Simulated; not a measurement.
# Ru3Zr3Si3, r2SCAN: a self-consistent calculation at fixed positions

Program: an electronic-structure code (development build), plane waves with its own PAW datasets. The cell is a slab in vacuum. It was generated, and needn't be a real material.

## Input

Lengths are in Å, energies in eV and positions fractional. Keys for the starting density, mixing and convergence are left out.

```yaml
crystal:
  lattice:
    - [3.656956, 0.0, 0.0]
    - [0.062308, 6.730005, 0.0]
    - [0.0, 0.0, 22.35007174]
  atoms:
    - { symbol: Ru, position: [0.042611, 0.402411, 0.47551248] }
    - { symbol: Ru, position: [0.960961, 0.076236, 0.54333588] }
    - { symbol: Ru, position: [0.984745, 0.413719, 0.59762165] }
    - { symbol: Zr, position: [0.473525, 0.607671, 0.38031198] }
    - { symbol: Zr, position: [0.462001, 0.735155, 0.53516064] }
    - { symbol: Zr, position: [0.433027, 0.097591, 0.42576568] }
    - { symbol: Si, position: [0.472113, 0.303749, 0.53168586] }
    - { symbol: Si, position: [0.033488, 0.796766, 0.61968802] }
    - { symbol: Si, position: [0.002982, 0.825428, 0.45048633] }
kpoints:
  mp_grid: { grid: [5, 3, 1], shift: [0.0, 0.0, 0.0] }
magnetization:
  spin_polarized: false
scf:
  occupations: { method: fermi_dirac }
  lower_state_search: "off"
hamiltonian:
  pseudopotentials: { kind: paw }
  xc: r2scan
efield:
  axis: 3
  dipole_correction: true
basis:
  ecutwfc: 500
```

## Result

- Free energy: -32171.4361 eV per cell, -3574.6040 eV per atom (its zero depends on the PAW datasets)
- Energy extrapolated to zero smearing: -32171.2780 eV per cell
- Valence electrons: 96
- k-points at the start of the run: 8
- Spin: not polarised

Electrons near each atom are the smooth valence density's integral over a sphere (radii in Å: Ru 1.40, Zr 1.40, Si 1.40). The spheres may overlap, only waves up to 11 Å⁻¹ are summed, and the values aren't ionic charges.

| Atom | Electrons |
|---|---|
| Ru 1 | 15.42 |
| Ru 2 | 15.35 |
| Ru 3 | 15.09 |
| Zr 4 | 9.80 |
| Zr 5 | 10.10 |
| Zr 6 | 10.00 |
| Si 7 | 4.43 |
| Si 8 | 3.20 |
| Si 9 | 3.67 |

Long-wave Fourier components of the smooth valence density, as its integral over the cell times exp(-iG·r), in electrons:

| h k l | d, Å | Re | Im |
|---|---|---|---|
| 0 0 1 | 22.350 | -85.0 | 2.44 |
| 0 0 2 | 11.175 | 57.4 | -5.26 |
| 0 0 3 | 7.450 | -25.5 | 7.96 |
| 0 1 0 | 6.730 | -10.4 | -8.82 |
| 0 1 1 | 6.444 | 11.2 | 8.82 |
| 0 1 -1 | 6.444 | 4.00 | 9.81 |
| 0 1 2 | 5.765 | -5.61 | -8.97 |
| 0 1 -2 | 5.765 | 4.07 | -10.8 |
| 0 0 4 | 5.588 | 1.07 | -9.45 |
| 0 1 3 | 4.994 | -3.05 | 8.11 |
| 0 1 -3 | 4.994 | -8.51 | 9.35 |
| 0 0 5 | 4.470 | 10.5 | 8.94 |
| 0 1 4 | 4.299 | 10.1 | -6.44 |
| 0 1 -4 | 4.299 | 6.13 | -3.61 |

This state isn't known to be the ground state.
